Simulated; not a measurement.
# Y2La2O8, a composed functional: a self-consistent calculation at fixed positions

Program: an electronic-structure code (development build), plane waves with its own PAW datasets. The cell is disordered. It was generated, and needn't be a real material.

## Input

Lengths are in Å, energies in eV and positions fractional. Keys for the starting density, mixing and convergence are left out.

```yaml
crystal:
  lattice:
    - [6.240229, 0.290614, 0.560535]
    - [0.344663, 5.713547, 0.376852]
    - [0.886408, 0.484212, 6.163294]
  atoms:
    - { symbol: "Y", position: [0.554228, 0.240784, 0.894106] }
    - { symbol: "Y", position: [0.016602, 0.030772, 0.594701] }
    - { symbol: La, position: [0.482081, 0.655388, 0.273572] }
    - { symbol: La, position: [0.040152, 0.528219, 0.980079] }
    - { symbol: O, position: [0.358292, 0.214189, 0.35331] }
    - { symbol: O, position: [0.805221, 0.937219, 0.095132] }
    - { symbol: O, position: [0.059777, 0.06057, 0.984874] }
    - { symbol: O, position: [0.102434, 0.50245, 0.540182] }
    - { symbol: O, position: [0.441921, 0.665035, 0.715309] }
    - { symbol: O, position: [0.684019, 0.7309, 0.83077] }
    - { symbol: O, position: [0.052244, 0.787061, 0.287323] }
    - { symbol: O, position: [0.212788, 0.094, 0.181491] }
kpoints:
  mp_grid: { grid: [3, 3, 3], shift: [0.5, 0.0, 0.0] }
magnetization:
  spin_polarized: false
scf:
  occupations: { method: gaussian, width: 0.0126 }
  lower_state_search: "off"
hamiltonian:
  pseudopotentials: { kind: paw }
  xc: { exchange: slater, correlation: pbe }
basis:
  ecutwfc: 420
```

## Result

- Free energy: -23796.1807 eV per cell, -1983.0151 eV per atom (its zero depends on the PAW datasets)
- Energy extrapolated to zero smearing: -23796.1801 eV per cell
- Valence electrons: 92
- k-points at the start of the run: 14
- Spin: not polarised

Electrons near each atom are the smooth valence density's integral over a sphere (radii in Å: Y 1.40, La 1.40, O 0.95). The spheres may overlap, only waves up to 11 Å⁻¹ are summed, and the values aren't ionic charges.

| Atom | Electrons |
|---|---|
| Y 1 | 8.68 |
| Y 2 | 8.64 |
| La 3 | 8.05 |
| La 4 | 8.11 |
| O 5 | 5.38 |
| O 6 | 5.38 |
| O 7 | 5.39 |
| O 8 | 5.32 |
| O 9 | 5.34 |
| O 10 | 5.34 |
| O 11 | 5.36 |
| O 12 | 5.38 |

Long-wave Fourier components of the smooth valence density, as its integral over the cell times exp(-iG·r), in electrons:

| h k l | d, Å | Re | Im |
|---|---|---|---|
| 1 0 0 | 6.080 | 7.44 | -9.67 |
| 0 0 1 | 6.023 | 10.3 | -2.59 |
| 0 1 0 | 5.653 | 4.85 | 5.39 |
| 1 0 1 | 4.845 | -10.7 | 8.12 |
| 0 1 1 | 4.415 | 4.65 | -8.14 |
| 1 1 0 | 4.315 | 2.20 | 3.67 |
| 1 1 1 | 4.026 | -1.97 | 5.19 |
| 1 -1 0 | 3.984 | 17.3 | 0.91 |
| 0 1 -1 | 3.880 | 3.93 | 4.01 |
| 1 0 -1 | 3.874 | 8.51 | 12.3 |
| 1 -1 1 | 3.408 | -6.71 | -6.51 |
| 1 -1 -1 | 3.244 | 9.13 | 0.42 |
| 1 1 -1 | 3.149 | -5.18 | -1.24 |
| 2 0 0 | 3.040 | 16.7 | -10.5 |

This state isn't known to be the ground state.
